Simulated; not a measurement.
# Bi2Ba2S8Ga2, r2SCAN: a self-consistent calculation at fixed positions

Program: an electronic-structure code (development build), plane waves with its own PAW datasets. The cell is a known structure type with other elements put in, at an estimated volume. It was generated, and needn't be a real material.

## Input

Lengths are in Å, energies in eV and positions fractional. Keys for the starting density, mixing and convergence are left out.

```yaml
crystal:
  lattice:
    - [0.0, 6.416386, 0.0]
    - [7.699314, -3.208193, 0.0]
    - [1.562043, 0.0, -7.606957]
  atoms:
    - { symbol: Bi, position: [0.4535, 0.907, 0.2573] }
    - { symbol: Bi, position: [0.5465, 0.093, 0.7427] }
    - { symbol: Ba, position: [0.81908, 0.63816, 0.69226] }
    - { symbol: Ba, position: [0.18092, 0.36184, 0.30774] }
    - { symbol: S, position: [0.3411, 0.6822, 0.5497] }
    - { symbol: S, position: [0.6589, 0.3178, 0.4503] }
    - { symbol: S, position: [0.9657, 0.9314, 0.3195] }
    - { symbol: S, position: [0.0343, 0.0686, 0.6805] }
    - { symbol: S, position: [0.61098, 0.71916, 0.0688] }
    - { symbol: S, position: [0.89182, 0.28084, 0.9312] }
    - { symbol: S, position: [0.38902, 0.28084, 0.9312] }
    - { symbol: S, position: [0.10818, 0.71916, 0.0688] }
    - { symbol: Ga, position: [0.8969, 0.7938, 0.1556] }
    - { symbol: Ga, position: [0.1031, 0.2062, 0.8444] }
kpoints:
  mp_grid: { grid: [3, 3, 3], shift: [0.0, 0.5, 0.5] }
magnetization:
  spin_polarized: false
scf:
  occupations: { method: fermi_dirac }
  lower_state_search: "off"
hamiltonian:
  pseudopotentials: { kind: paw }
  xc: r2scan
basis:
  ecutwfc: 500
```

## Result

- Free energy: -51585.0961 eV per cell, -3684.6497 eV per atom (its zero depends on the PAW datasets)
- Energy extrapolated to zero smearing: -51585.0961 eV per cell
- Valence electrons: 124
- k-points at the start of the run: 10
- Spin: not polarised

Electrons near each atom are the smooth valence density's integral over a sphere (radii in Å: Bi 1.40, Ba 1.40, S 1.32, Ga 1.40). The spheres may overlap, only waves up to 11 Å⁻¹ are summed, and the values aren't ionic charges.

| Atom | Electrons |
|---|---|
| Bi 1 | 12.61 |
| Bi 2 | 12.61 |
| Ba 3 | 7.28 |
| Ba 4 | 7.28 |
| S 5 | 5.25 |
| S 6 | 5.25 |
| S 7 | 5.84 |
| S 8 | 5.84 |
| S 9 | 5.74 |
| S 10 | 5.74 |
| S 11 | 5.74 |
| S 12 | 5.74 |
| Ga 13 | 14.19 |
| Ga 14 | 14.19 |

Long-wave Fourier components of the smooth valence density, as its integral over the cell times exp(-iG·r), in electrons:

| h k l | d, Å | Re | Im |
|---|---|---|---|
| 0 0 1 | 7.607 | 11.2 | 0.00 |
| 0 1 0 | 7.542 | 19.3 | 0.00 |
| 0 1 1 | 5.992 | 33.4 | 0.00 |
| 1 0 0 | 5.904 | 5.39 | 0.00 |
| 1 -1 0 | 5.904 | 5.39 | 0.00 |
| 0 1 -1 | 4.887 | -27.1 | 0.00 |
| 1 0 1 | 4.853 | 8.10 | 0.00 |
| 1 -1 -1 | 4.853 | 8.10 | 0.00 |
| 1 0 -1 | 4.496 | 11.0 | 0.00 |
| 1 -1 1 | 4.496 | 11.0 | 0.00 |
| 1 1 0 | 3.958 | -16.2 | 0.00 |
| 1 -2 0 | 3.958 | -16.2 | 0.00 |
| 0 0 2 | 3.804 | -23.2 | 0.00 |
| 0 2 0 | 3.771 | -24.9 | 0.00 |

This state isn't known to be the ground state.
